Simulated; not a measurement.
# OsOCd2Cl4, PBE: a self-consistent calculation at fixed positions

Program: an electronic-structure code (development build), plane waves with its own PAW datasets. The cell is a crystal's, with a point defect. It was generated, and needn't be a real material.

## Input

Lengths are in Å, energies in eV and positions fractional. Keys for the starting density, mixing and convergence are left out.

```yaml
crystal:
  lattice:
    - [-3.214655, 3.225608, 4.17313]
    - [3.195871, -3.144365, 4.093222]
    - [3.384449, 3.314159, -4.108228]
  atoms:
    - { symbol: Os, position: [0.999576, 0.008483, 0.004474] }
    - { symbol: O, position: [0.210111, 0.207232, 0.99848] }
    - { symbol: Cd, position: [0.750177, 0.252055, 0.506201] }
    - { symbol: Cd, position: [0.251936, 0.760301, 0.50037] }
    - { symbol: Cl, position: [0.229494, 0.22619, 0.457245] }
    - { symbol: Cl, position: [0.226771, 0.770439, 0.996886] }
    - { symbol: Cl, position: [0.772076, 0.770323, 0.536812] }
    - { symbol: Cl, position: [0.776469, 0.224402, 0.005697] }
kpoints:
  mp_grid: { grid: [4, 4, 4], shift: [0.5, 0.0, 0.0] }
magnetization:
  spin_polarized: false
scf:
  occupations: { method: methfessel_paxton, width: 0.1727 }
  lower_state_search: "off"
hamiltonian:
  pseudopotentials: { kind: paw }
  xc: pbe
basis:
  ecutwfc: 420
```

## Result

- Free energy: -32775.9219 eV per cell, -4096.9902 eV per atom (its zero depends on the PAW datasets)
- Energy extrapolated to zero smearing: -32775.9196 eV per cell
- Valence electrons: 90
- k-points at the start of the run: 32
- Spin: not polarised

Electrons near each atom are the smooth valence density's integral over a sphere (radii in Å: Os 1.40, O 0.95, Cd 1.40, Cl 1.28). The spheres may overlap, only waves up to 11 Å⁻¹ are summed, and the values aren't ionic charges.

| Atom | Electrons |
|---|---|
| Os 1 | 16.41 |
| O 2 | 5.69 |
| Cd 3 | 18.50 |
| Cd 4 | 18.50 |
| Cl 5 | 6.40 |
| Cl 6 | 6.48 |
| Cl 7 | 6.34 |
| Cl 8 | 6.67 |

Long-wave Fourier components of the smooth valence density, as its integral over the cell times exp(-iG·r), in electrons:

| h k l | d, Å | Re | Im |
|---|---|---|---|
| 1 0 0 | 5.175 | 17.2 | -5.42 |
| 1 0 -1 | 5.158 | 17.6 | -5.09 |
| 0 1 0 | 5.131 | 18.2 | -6.02 |
| 0 1 -1 | 5.076 | 15.7 | -5.62 |
| 0 0 1 | 4.758 | -15.4 | 0.12 |
| 1 -1 0 | 4.518 | -15.1 | -0.39 |
| 1 1 -1 | 4.133 | -5.22 | -1.96 |
| 1 -1 -1 | 3.287 | 27.6 | 2.60 |
| 1 -1 1 | 3.266 | 27.7 | 0.79 |
| 1 1 0 | 3.137 | 33.4 | -4.00 |
| 1 1 -2 | 3.104 | 33.0 | -1.82 |
| 2 0 -1 | 3.076 | 32.9 | -1.71 |
| 0 2 -1 | 3.023 | 32.5 | -4.78 |
| 1 0 1 | 2.824 | 7.94 | -4.42 |

This state isn't known to be the ground state.
